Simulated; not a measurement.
# PdMn3N, PBE: a self-consistent calculation at fixed positions

Program: an electronic-structure code (development build), plane waves with its own PAW datasets. The cell is a known structure type with other elements put in, then strained and with its atoms displaced. It was generated, and needn't be a real material.

## Input

Lengths are in Å, energies in eV and positions fractional. Keys for the starting density, mixing and convergence are left out.

```yaml
crystal:
  lattice:
    - [3.997051, -0.030859, -0.004561]
    - [-0.030859, 4.027935, -0.015921]
    - [-0.004561, -0.015921, 3.974953]
  atoms:
    - { symbol: Pd, position: [0.995096, 0.038261, 0.009435], spin: 1, spin_axis: [1.0, 0.0, 0.0] }
    - { symbol: Mn, position: [0.001311, 0.52517, 0.502638], spin: 4.5, spin_axis: [-0.5, 0.86602, 0.0] }
    - { symbol: Mn, position: [0.427011, 0.97178, 0.568828], spin: 4.5, spin_axis: [-0.49999, -0.86603, 0.0] }
    - { symbol: Mn, position: [0.532604, 0.486938, 0.994664], spin: 4.5, spin_axis: [1.0, 1.0e-05, 0.0] }
    - { symbol: "N", position: [0.491616, 0.514956, 0.45619] }
kpoints:
  mp_grid: { grid: [5, 5, 5], shift: [0.0, 0.5, 0.0] }
magnetization:
  noncollinear: true
  spin_orbit: false
scf:
  occupations: { method: fermi_dirac }
hamiltonian:
  pseudopotentials: { kind: paw }
  xc: pbe
basis:
  ecutwfc: 420
```

## Result

- Free energy: -19054.1481 eV per cell, -3810.8296 eV per atom (its zero depends on the PAW datasets)
- Energy extrapolated to zero smearing: -19054.0968 eV per cell
- Valence electrons: 68
- k-points at the start of the run: 63
- Spin: spinor wavefunctions
- Total spin moment of the cell: about (0.3, 0.3, 0.0) μB

Electrons near each atom are the smooth valence density's integral over a sphere (radii in Å: Pd 1.40, Mn 1.40, N 1.02). The spheres may overlap, only waves up to 11 Å⁻¹ are summed, and the values aren't ionic charges. The spin moments are the program's own, under a smooth weight round each atom that overlaps its neighbours', so an atom can show some of a neighbour's spin and they needn't add up to the total.

| Atom | Electrons | Spin moment (x, y, z), μB |
|---|---|---|
| Pd 1 | 17.37 | 0.01, -0.02, 0.00 |
| Mn 2 | 14.69 | -1.14, 2.64, 0.00 |
| Mn 3 | 14.71 | -1.42, -2.62, 0.00 |
| Mn 4 | 14.81 | 2.81, 0.26, 0.00 |
| N 5 | 5.09 | 0.06, 0.04, 0.00 |

Long-wave Fourier components of the smooth valence density, as its integral over the cell times exp(-iG·r), in electrons:

| h k l | d, Å | Re | Im |
|---|---|---|---|
| 0 1 0 | 4.027 | -2.36 | 0.08 |
| 1 0 0 | 3.997 | -0.47 | -2.76 |
| 0 0 1 | 3.975 | -0.73 | 3.72 |
| 1 -1 0 | 2.859 | 3.99 | -3.67 |
| 0 1 -1 | 2.840 | 5.64 | -10.9 |
| 1 0 -1 | 2.822 | 0.72 | 10.3 |
| 0 1 1 | 2.818 | 3.95 | -3.05 |
| 1 1 0 | 2.815 | 6.06 | -7.95 |
| 1 0 1 | 2.815 | 4.21 | 2.97 |
| 1 -1 1 | 2.325 | 31.8 | -1.52 |
| 1 -1 -1 | 2.317 | 29.0 | 7.59 |
| 1 1 -1 | 2.305 | 27.3 | 4.36 |
| 1 1 1 | 2.290 | 31.1 | -3.53 |
| 0 2 0 | 2.014 | 30.3 | -2.31 |

This state isn't known to be the ground state.
